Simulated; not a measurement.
# Rh4Sr2B4, PBE: a self-consistent calculation at fixed positions

Program: an electronic-structure code (development build), plane waves with its own PAW datasets. The cell is strained, with displaced atoms. It was generated, and needn't be a real material.

## Input

Lengths are in Å, energies in eV and positions fractional. Keys for the starting density, mixing and convergence are left out.

```yaml
crystal:
  lattice:
    - [0.004995, 4.740304, 3.005431]
    - [-0.006059, -4.742412, 3.00874]
    - [5.348606, 0.00733, -3.008033]
  atoms:
    - { symbol: Rh, position: [0.383707, 0.35286, 0.723219] }
    - { symbol: Rh, position: [0.633515, 0.64856, 0.262124] }
    - { symbol: Rh, position: [0.369997, 0.848297, 0.772105] }
    - { symbol: Rh, position: [0.103585, 0.629048, 0.243317] }
    - { symbol: Sr, position: [0.032489, 0.029678, 0.019209] }
    - { symbol: Sr, position: [0.755695, 0.253971, 0.504171] }
    - { symbol: B, position: [0.332945, 0.66229, 0.996738] }
    - { symbol: B, position: [0.674738, 0.340398, 0.987042] }
    - { symbol: B, position: [0.406292, 0.571793, 0.499865] }
    - { symbol: B, position: [0.081058, 0.920688, 0.482865] }
kpoints:
  mp_grid: { grid: [4, 4, 4], shift: [0.5, 0.0, 0.0] }
magnetization:
  spin_polarized: false
scf:
  occupations: { method: fermi_dirac }
  lower_state_search: "off"
hamiltonian:
  pseudopotentials: { kind: paw }
  xc: pbe
basis:
  ecutwfc: 420
```

## Result

- Free energy: -33328.5282 eV per cell, -3332.8528 eV per atom (its zero depends on the PAW datasets)
- Energy extrapolated to zero smearing: -33328.4889 eV per cell
- Valence electrons: 100
- k-points at the start of the run: 32
- Spin: not polarised

Electrons near each atom are the smooth valence density's integral over a sphere (radii in Å: Rh 1.40, Sr 1.40, B 1.15). The spheres may overlap, only waves up to 11 Å⁻¹ are summed, and the values aren't ionic charges.

| Atom | Electrons |
|---|---|
| Rh 1 | 16.75 |
| Rh 2 | 16.65 |
| Rh 3 | 16.67 |
| Rh 4 | 16.74 |
| Sr 5 | 8.11 |
| Sr 6 | 8.12 |
| B 7 | 3.09 |
| B 8 | 2.97 |
| B 9 | 2.97 |
| B 10 | 3.12 |

Long-wave Fourier components of the smooth valence density, as its integral over the cell times exp(-iG·r), in electrons:

| h k l | d, Å | Re | Im |
|---|---|---|---|
| 0 0 1 | 5.348 | -0.98 | -1.02 |
| 1 -1 0 | 4.741 | 0.10 | -1.69 |
| 0 1 -1 | 4.592 | -13.7 | -9.63 |
| 1 0 0 | 4.588 | -13.0 | -14.1 |
| 0 1 0 | 4.586 | -13.8 | 15.2 |
| 1 0 -1 | 4.585 | -14.5 | 15.5 |
| 1 -1 1 | 3.552 | 2.20 | -0.95 |
| 1 -1 -1 | 3.544 | 2.57 | 1.56 |
| 1 1 -1 | 3.007 | 0.35 | -7.88 |
| 0 1 -2 | 2.921 | 22.4 | -22.7 |
| 1 0 1 | 2.919 | 19.6 | -21.6 |
| 1 0 -2 | 2.917 | 17.9 | 16.8 |
| 0 1 1 | 2.916 | 21.1 | 17.2 |
| 1 -2 1 | 2.709 | -10.6 | -1.73 |

This state isn't known to be the ground state.
